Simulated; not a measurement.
# CoFe, PBEsol: a self-consistent calculation at fixed positions

Program: an electronic-structure code (development build), plane waves with its own PAW datasets. The cell is a known structure type with other elements put in, at an estimated volume. It was generated, and needn't be a real material.

## Input

Lengths are in Å, energies in eV and positions fractional. Keys for the starting density, mixing and convergence are left out.

```yaml
crystal:
  lattice:
    - [2.89112902, 0.0, 0.0]
    - [0.0, 2.89112902, 0.0]
    - [0.0, 0.0, 2.89112902]
  atoms:
    - { symbol: Co, position: [0.0, 0.0, 0.0], spin: 2.95, spin_axis: [0.72101, -0.335, -0.60657] }
    - { symbol: Fe, position: [0.5, 0.5, 0.5], spin: 3.93, spin_axis: [0.4675, 0.60707, 0.64258] }
kpoints:
  mp_grid: { grid: [6, 6, 6], shift: [0.0, 0.0, 0.0] }
magnetization:
  noncollinear: true
  spin_orbit: false
scf:
  occupations: { method: gaussian, width: 0.0746 }
hamiltonian:
  pseudopotentials: { kind: paw }
  xc: pbesol
basis:
  ecutwfc: 420
```

## Result

The moments were held by a constraint that the input above leaves out: spin_locking {"lock_directions": true}.

- Free energy: -9541.0207 eV per cell, -4770.5103 eV per atom (its zero depends on the PAW datasets)
- Energy extrapolated to zero smearing: -9541.0148 eV per cell
- Valence electrons: 33
- k-points at the start of the run: 20
- Spin: spinor wavefunctions
- Total spin moment of the cell: about (2.0, 1.3, 1.1) μB

Electrons near each atom are the smooth valence density's integral over a sphere (radii in Å: Co 1.39, Fe 1.40). The spheres may overlap, only waves up to 11 Å⁻¹ are summed, and the values aren't ionic charges. The spin moments are the program's own, under a smooth weight round each atom that overlaps its neighbours', so an atom can show some of a neighbour's spin and they needn't add up to the total.

| Atom | Electrons | Spin moment (x, y, z), μB |
|---|---|---|
| Co 1 | 16.70 | 0.75, -0.31, -0.58 |
| Fe 2 | 15.65 | 1.18, 1.54, 1.63 |

Long-wave Fourier components of the smooth valence density, as its integral over the cell times exp(-iG·r), in electrons:

| h k l | d, Å | Re | Im |
|---|---|---|---|
| 0 0 1 | 2.891 | 1.20 | 0.00 |
| 0 1 0 | 2.891 | 1.20 | 0.00 |
| 1 0 0 | 2.891 | 1.20 | 0.00 |
| 0 1 1 | 2.044 | 18.2 | 0.00 |
| 0 1 -1 | 2.044 | 18.2 | 0.00 |
| 1 0 1 | 2.044 | 18.2 | 0.00 |
| 1 0 -1 | 2.044 | 18.2 | 0.00 |
| 1 1 0 | 2.044 | 18.2 | 0.00 |
| 1 -1 0 | 2.044 | 18.2 | 0.00 |
| 1 1 1 | 1.669 | 1.14 | 0.00 |
| 1 1 -1 | 1.669 | 1.14 | 0.00 |
| 1 -1 1 | 1.669 | 1.14 | 0.00 |
| 1 -1 -1 | 1.669 | 1.14 | 0.00 |
| 0 0 2 | 1.446 | 12.3 | 0.00 |
